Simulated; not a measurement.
# MgC6N6, a composed functional: a self-consistent calculation at fixed positions

Program: an electronic-structure code (development build), plane waves with its own PAW datasets. The system is an isolated atom, molecule or cluster in a periodic box.

## Input

Lengths are in Å, energies in eV and positions fractional. Keys for the starting density, mixing and convergence are left out.

```yaml
crystal:
  lattice:
    - [17.246537, 0.0, 0.0]
    - [0.0, 15.745138, 0.0]
    - [0.0, 0.0, 16.005088]
  atoms:
    - { symbol: Mg, position: [0.504077076, 0.504013792, 0.500010558] }
    - { symbol: C, position: [0.509833094, 0.59556213, 0.602622903] }
    - { symbol: "N", position: [0.514390802, 0.642659978, 0.660014706] }
    - { symbol: C, position: [0.546896581, 0.399563409, 0.582377855] }
    - { symbol: "N", position: [0.573294323, 0.345598418, 0.623558914] }
    - { symbol: C, position: [0.494032497, 0.409186256, 0.39342778] }
    - { symbol: "N", position: [0.485451199, 0.358712473, 0.339985294] }
    - { symbol: C, position: [0.453244138, 0.602964409, 0.41383664] }
    - { symbol: "N", position: [0.434199907, 0.654401582, 0.371347081] }
    - { symbol: C, position: [0.623634922, 0.532267899, 0.458011559] }
    - { symbol: "N", position: [0.684487695, 0.549979335, 0.437020731] }
    - { symbol: C, position: [0.379328637, 0.469159323, 0.537552752] }
    - { symbol: "N", position: [0.315512305, 0.450932561, 0.558248861] }
kpoints:
  mp_grid: { grid: [1, 1, 1], shift: [0.0, 0.0, 0.0] }
magnetization:
  spin_polarized: false
scf:
  occupations: { method: fermi_dirac }
  lower_state_search: "off"
hamiltonian:
  pseudopotentials: { kind: paw }
  xc:
    exchange: { pbe: { weight: 1.0, kappa: 0.786, mu: 0.1592 } }
    correlation: pbe
basis:
  ecutwfc: 420
```

## Result

- Free energy: -5661.2266 eV per cell, -435.4790 eV per atom (its zero depends on the PAW datasets)
- Energy extrapolated to zero smearing: -5660.9869 eV per cell
- Valence electrons: 64
- k-points at the start of the run: 1
- Spin: not polarised

Electrons near each atom are the smooth valence density's integral over a sphere (radii in Å: Mg 1.40, C 1.06, N 1.02). The spheres may overlap, only waves up to 11 Å⁻¹ are summed, and the values aren't ionic charges.

| Atom | Electrons |
|---|---|
| Mg 1 | 9.31 |
| C 2 | 4.38 |
| N 3 | 5.07 |
| C 4 | 4.43 |
| N 5 | 5.11 |
| C 6 | 4.38 |
| N 7 | 5.09 |
| C 8 | 4.68 |
| N 9 | 5.28 |
| C 10 | 4.57 |
| N 11 | 5.20 |
| C 12 | 4.34 |
| N 13 | 5.07 |

Long-wave Fourier components of the smooth valence density, as its integral over the cell times exp(-iG·r), in electrons:

| h k l | d, Å | Re | Im |
|---|---|---|---|
| 1 0 0 | 17.247 | -53.4 | 0.62 |
| 0 0 1 | 16.005 | -51.5 | -0.51 |
| 0 1 0 | 15.745 | -51.2 | 0.49 |
| 1 0 1 | 11.732 | 41.8 | -0.08 |
| 1 0 -1 | 11.732 | 42.6 | -0.96 |
| 1 1 0 | 11.628 | 41.9 | -1.02 |
| 1 -1 0 | 11.628 | 41.8 | 0.03 |
| 0 1 1 | 11.224 | 43.2 | 0.14 |
| 0 1 -1 | 11.224 | 42.2 | -0.79 |
| 1 1 1 | 9.407 | -34.1 | 0.50 |
| 1 1 -1 | 9.407 | -33.4 | 1.04 |
| 1 -1 1 | 9.407 | -36.9 | -0.42 |
| 1 -1 -1 | 9.407 | -32.8 | 0.53 |
| 2 0 0 | 8.623 | 31.9 | -0.95 |

This state isn't known to be the ground state.
